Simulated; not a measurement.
# La2Fe2As2O2, r2SCAN +U: a self-consistent calculation at fixed positions

Program: an electronic-structure code (development build), plane waves with its own PAW datasets. The cell is strained, with displaced atoms. It was generated, and needn't be a real material.

## Input

Lengths are in Å, energies in eV and positions fractional. Keys for the starting density, mixing and convergence are left out.

```yaml
crystal:
  lattice:
    - [4.025916, -0.011287, -0.011052]
    - [-0.011287, 4.043731, 0.024119]
    - [-0.02394, 0.052245, 8.755725]
  atoms:
    - { symbol: La, position: [0.262095, 0.240982, 0.134949], spin: 0.0 }
    - { symbol: La, position: [0.753636, 0.763795, 0.854383], spin: 0.0 }
    - { symbol: Fe, position: [0.741125, 0.246617, 0.50127], spin: 4.0 }
    - { symbol: Fe, position: [0.247928, 0.75246, 0.503662], spin: -4.0 }
    - { symbol: As, position: [0.25943, 0.244218, 0.649061], spin: 0.0 }
    - { symbol: As, position: [0.742739, 0.737714, 0.34939], spin: 0.0 }
    - { symbol: O, position: [0.768524, 0.251478, 0.998429], spin: 0.0 }
    - { symbol: O, position: [0.260074, 0.751717, 0.996061], spin: 0.0 }
kpoints:
  mp_grid: { grid: [5, 5, 2], shift: [0.0, 0.5, 0.0] }
magnetization:
  spin_polarized: true
scf:
  occupations: { method: fermi_dirac }
hamiltonian:
  pseudopotentials: { kind: paw }
  xc: r2scan
  hubbard:
    projectors: all-electron-ortho-atomic
    sites: [{ species: Fe, l: d, u_eff: 3.94 }]
basis:
  ecutwfc: 500
```

## Result

- Free energy: -32374.2402 eV per cell, -4046.7800 eV per atom (its zero depends on the PAW datasets)
- Energy extrapolated to zero smearing: -32374.2397 eV per cell
- Valence electrons: 96
- k-points at the start of the run: 26
- Spin: collinear
- Total spin moment of the cell: about 0.0 μB

Electrons near each atom are the smooth valence density's integral over a sphere (radii in Å: La 1.40, Fe 1.40, As 1.40, O 0.95). The spheres may overlap, only waves up to 11 Å⁻¹ are summed, and the values aren't ionic charges. The spin moments are the program's own, from other spheres that don't overlap.

| Atom | Electrons | Spin moment, μB |
|---|---|---|
| La 1 | 8.29 | 0.00 |
| La 2 | 8.27 | 0.00 |
| Fe 3 | 15.64 | 3.16 |
| Fe 4 | 15.63 | -3.18 |
| As 5 | 14.55 | 0.00 |
| As 6 | 14.48 | 0.00 |
| O 7 | 5.76 | 0.00 |
| O 8 | 5.76 | 0.00 |

Long-wave Fourier components of the smooth valence density, as its integral over the cell times exp(-iG·r), in electrons:

| h k l | d, Å | Re | Im |
|---|---|---|---|
| 0 0 1 | 8.755 | -23.4 | 0.99 |
| 0 0 2 | 4.378 | 27.5 | -0.69 |
| 0 1 0 | 4.043 | 0.87 | -0.04 |
| 1 0 0 | 4.026 | -1.86 | -0.03 |
| 0 1 1 | 3.688 | 10.3 | 1.02 |
| 1 0 -1 | 3.665 | -9.16 | -0.48 |
| 0 1 -1 | 3.654 | -9.66 | -1.38 |
| 1 0 1 | 3.650 | 11.8 | 0.09 |
| 0 1 2 | 2.988 | -26.4 | -1.71 |
| 1 0 -2 | 2.971 | 27.2 | -1.25 |
| 1 0 2 | 2.955 | -26.9 | -0.20 |
| 0 1 -2 | 2.953 | 27.0 | 0.28 |
| 0 0 3 | 2.918 | -1.13 | 1.10 |
| 1 -1 0 | 2.861 | -4.12 | -1.50 |

This state isn't known to be the ground state.
